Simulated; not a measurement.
# F6Rb2Ru, r2SCAN with spin-orbit coupling: a self-consistent calculation at fixed positions

Program: an electronic-structure code (development build), plane waves with its own PAW datasets. The cell is a known structure type with other elements put in, at an estimated volume. It was generated, and needn't be a real material.

## Input

Lengths are in Å, energies in eV and positions fractional. Keys for the starting density, mixing and convergence are left out.

```yaml
crystal:
  lattice:
    - [0.0, 4.276795, 4.276795]
    - [4.276795, 0.0, 4.276795]
    - [4.276795, 4.276795, 0.0]
  atoms:
    - { symbol: F, position: [0.805, 0.195, 0.195] }
    - { symbol: F, position: [0.195, 0.805, 0.195] }
    - { symbol: F, position: [0.195, 0.805, 0.805] }
    - { symbol: F, position: [0.805, 0.195, 0.805] }
    - { symbol: F, position: [0.195, 0.195, 0.805] }
    - { symbol: F, position: [0.805, 0.805, 0.195] }
    - { symbol: Rb, position: [0.25, 0.25, 0.25] }
    - { symbol: Rb, position: [0.75, 0.75, 0.75] }
    - { symbol: Ru, position: [0.0, 0.0, 0.0] }
kpoints:
  mp_grid: { grid: [4, 4, 4], shift: [0.0, 0.0, 0.0] }
magnetization:
  noncollinear: true
  spin_orbit: true
scf:
  occupations: { method: fermi_dirac }
hamiltonian:
  pseudopotentials: { kind: paw_fr }
  xc: r2scan
basis:
  ecutwfc: 500
```

## Result

- Free energy: -17287.7554 eV per cell, -1920.8617 eV per atom (its zero depends on the PAW datasets)
- Energy extrapolated to zero smearing: -17287.6007 eV per cell
- Valence electrons: 76
- k-points at the start of the run: 8
- Spin: spinor wavefunctions, with every site's spin moment under 0.01 μB

Electrons near each atom are the smooth valence density's integral over a sphere (radii in Å: F 0.96, Rb 1.40, Ru 1.40). The spheres may overlap, only waves up to 11 Å⁻¹ are summed, and the values aren't ionic charges.

| Atom | Electrons |
|---|---|
| F 1 | 6.98 |
| F 2 | 6.98 |
| F 3 | 6.98 |
| F 4 | 6.98 |
| F 5 | 6.98 |
| F 6 | 6.98 |
| Rb 7 | 7.45 |
| Rb 8 | 7.45 |
| Ru 9 | 20.44 |

Long-wave Fourier components of the smooth valence density, as its integral over the cell times exp(-iG·r), in electrons:

| h k l | d, Å | Re | Im |
|---|---|---|---|
| 0 0 1 | 4.938 | 25.9 | 0.00 |
| 0 1 0 | 4.938 | 25.9 | 0.00 |
| 1 0 0 | 4.938 | 25.9 | 0.00 |
| 1 1 1 | 4.938 | 25.9 | 0.00 |
| 0 1 1 | 4.277 | 15.7 | 0.00 |
| 1 0 1 | 4.277 | 15.7 | 0.00 |
| 1 1 0 | 4.277 | 15.7 | 0.00 |
| 0 1 -1 | 3.024 | 12.0 | 0.00 |
| 1 0 -1 | 3.024 | 12.0 | 0.00 |
| 1 1 2 | 3.024 | 12.0 | 0.00 |
| 1 2 1 | 3.024 | 12.0 | 0.00 |
| 1 -1 0 | 3.024 | 12.0 | 0.00 |
| 2 1 1 | 3.024 | 12.0 | 0.00 |
| 0 1 2 | 2.579 | 6.37 | 0.00 |

A later search on this cell and these settings reached a state 68 meV per atom lower, so the state above isn't the ground state.
